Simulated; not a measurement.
# Se6Zr2, a composed functional: a self-consistent calculation at fixed positions

Program: an electronic-structure code (development build), plane waves with its own PAW datasets. The cell is a known structure type with other elements put in, at an estimated volume, with no exact symmetry. It was generated, and needn't be a real material.

## Input

Lengths are in Å, energies in eV and positions fractional. Keys for the starting density, mixing and convergence are left out.

```yaml
crystal:
  lattice:
    - [5.54129303, 0.06033995, 0.02339758]
    - [0.04204856, 3.87027601, 0.03866767]
    - [-1.2228842, 0.08233749, 9.61702587]
  atoms:
    - { symbol: Se, position: [0.891521, 0.755095, 0.169538] }
    - { symbol: Se, position: [0.116372, 0.248435, 0.830784] }
    - { symbol: Se, position: [0.45135, 0.752253, 0.169673] }
    - { symbol: Se, position: [0.549257, 0.245535, 0.827948] }
    - { symbol: Zr, position: [0.728878, 0.246933, 0.342785] }
    - { symbol: Zr, position: [0.29057, 0.743938, 0.656791] }
    - { symbol: Se, position: [0.767128, 0.742862, 0.554542] }
    - { symbol: Se, position: [0.238506, 0.244686, 0.445729] }
kpoints:
  mp_grid: { grid: [4, 5, 2], shift: [0.5, 0.5, 0.0] }
magnetization:
  spin_polarized: false
scf:
  occupations: { method: cold, width: 0.0273 }
  lower_state_search: "off"
hamiltonian:
  pseudopotentials: { kind: paw }
  xc: { exchange: { rpbe: 0.73, rpw86: 0.27 }, correlation: lyp }
basis:
  ecutwfc: 420
```

## Result

- Free energy: -41298.5924 eV per cell, -5162.3240 eV per atom (its zero depends on the PAW datasets)
- Energy extrapolated to zero smearing: -41298.5924 eV per cell
- Valence electrons: 120
- k-points at the start of the run: 20
- Spin: not polarised

Electrons near each atom are the smooth valence density's integral over a sphere (radii in Å: Se 1.40, Zr 1.40). The spheres may overlap, only waves up to 11 Å⁻¹ are summed, and the values aren't ionic charges.

| Atom | Electrons |
|---|---|
| Se 1 | 15.02 |
| Se 2 | 15.02 |
| Se 3 | 14.97 |
| Se 4 | 15.02 |
| Zr 5 | 9.82 |
| Zr 6 | 9.83 |
| Se 7 | 15.11 |
| Se 8 | 15.12 |

Long-wave Fourier components of the smooth valence density, as its integral over the cell times exp(-iG·r), in electrons:

| h k l | d, Å | Re | Im |
|---|---|---|---|
| 0 0 1 | 9.621 | -11.5 | 0.10 |
| 1 0 0 | 5.499 | -6.46 | -0.31 |
| 1 0 -1 | 5.047 | -16.4 | 0.84 |
| 0 0 2 | 4.810 | -14.7 | -0.25 |
| 1 0 1 | 4.541 | 10.0 | -1.46 |
| 0 1 0 | 3.869 | 0.76 | -0.01 |
| 1 0 -2 | 3.862 | -3.91 | -0.49 |
| 0 1 1 | 3.615 | 23.0 | -0.61 |
| 0 1 -1 | 3.565 | -21.6 | 0.87 |
| 1 0 2 | 3.419 | 15.2 | 0.32 |
| 0 0 3 | 3.207 | -44.3 | -0.36 |
| 1 1 0 | 3.201 | -18.4 | -0.34 |
| 1 -1 0 | 3.129 | 18.1 | -0.33 |
| 1 1 -1 | 3.088 | 13.1 | 1.47 |

This state isn't known to be the ground state.
